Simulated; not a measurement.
# CdTiO3, r2SCAN: a self-consistent calculation at fixed positions

Program: an electronic-structure code (development build), plane waves with its own PAW datasets. The cell is strained, with displaced atoms. It was generated, and needn't be a real material.

## Input

Lengths are in Å, energies in eV and positions fractional. Keys for the starting density, mixing and convergence are left out.

```yaml
crystal:
  lattice:
    - [3.642607, -0.075607, 0.100373]
    - [-0.075607, 3.769377, -0.00528]
    - [0.100373, -0.00528, 3.699926]
  atoms:
    - { symbol: Cd, position: [0.981886, 0.01981, 0.0375] }
    - { symbol: Ti, position: [0.509685, 0.514067, 0.478139] }
    - { symbol: O, position: [0.008233, 0.937904, 0.503323] }
    - { symbol: O, position: [0.435326, 0.032783, 0.963586] }
    - { symbol: O, position: [0.990403, 0.491169, 0.0512] }
kpoints:
  mp_grid: { grid: [5, 5, 5], shift: [0.0, 0.0, 0.0] }
magnetization:
  spin_polarized: true
scf:
  occupations: { method: cold, width: 0.0313 }
hamiltonian:
  pseudopotentials: { kind: paw }
  xc: r2scan
basis:
  ecutwfc: 500
```

## Result

- Free energy: -12468.9912 eV per cell, -2493.7982 eV per atom (its zero depends on the PAW datasets)
- Energy extrapolated to zero smearing: -12468.9913 eV per cell
- Valence electrons: 50
- k-points at the start of the run: 63
- Spin: collinear
- Total spin moment of the cell: about 1.4 μB

Electrons near each atom are the smooth valence density's integral over a sphere (radii in Å: Cd 1.40, Ti 1.40, O 0.95). The spheres may overlap, only waves up to 11 Å⁻¹ are summed, and the values aren't ionic charges. The spin moments are the program's own, from other spheres that don't overlap.

| Atom | Electrons | Spin moment, μB |
|---|---|---|
| Cd 1 | 21.45 | 0.00 |
| Ti 2 | 10.41 | 1.17 |
| O 3 | 5.89 | -0.01 |
| O 4 | 5.98 | -0.02 |
| O 5 | 5.89 | -0.01 |

Long-wave Fourier components of the smooth valence density, as the integral over the cell of the density times exp(-iG·r), in electrons:

| h k l | d, Å | Re | Im |
|---|---|---|---|
| 0 1 0 | 3.767 | 11.3 | -0.50 |
| 0 0 1 | 3.696 | 11.1 | -5.00 |
| 1 0 0 | 3.636 | 12.0 | 0.32 |
| 1 -1 0 | 2.671 | 14.7 | -1.11 |
| 1 0 1 | 2.666 | 15.2 | -4.21 |
| 0 1 -1 | 2.640 | 14.5 | -5.09 |
| 0 1 1 | 2.637 | 14.1 | -4.27 |
| 1 1 0 | 2.565 | 14.0 | -0.97 |
| 1 0 -1 | 2.524 | 13.0 | 3.71 |
| 1 -1 1 | 2.208 | -3.73 | -0.80 |
| 1 1 1 | 2.145 | -5.05 | -4.12 |
| 1 -1 -1 | 2.124 | -5.60 | 4.16 |
| 1 1 -1 | 2.071 | -4.59 | 1.24 |
| 0 2 0 | 1.883 | 20.2 | -1.78 |

This state isn't known to be the ground state.
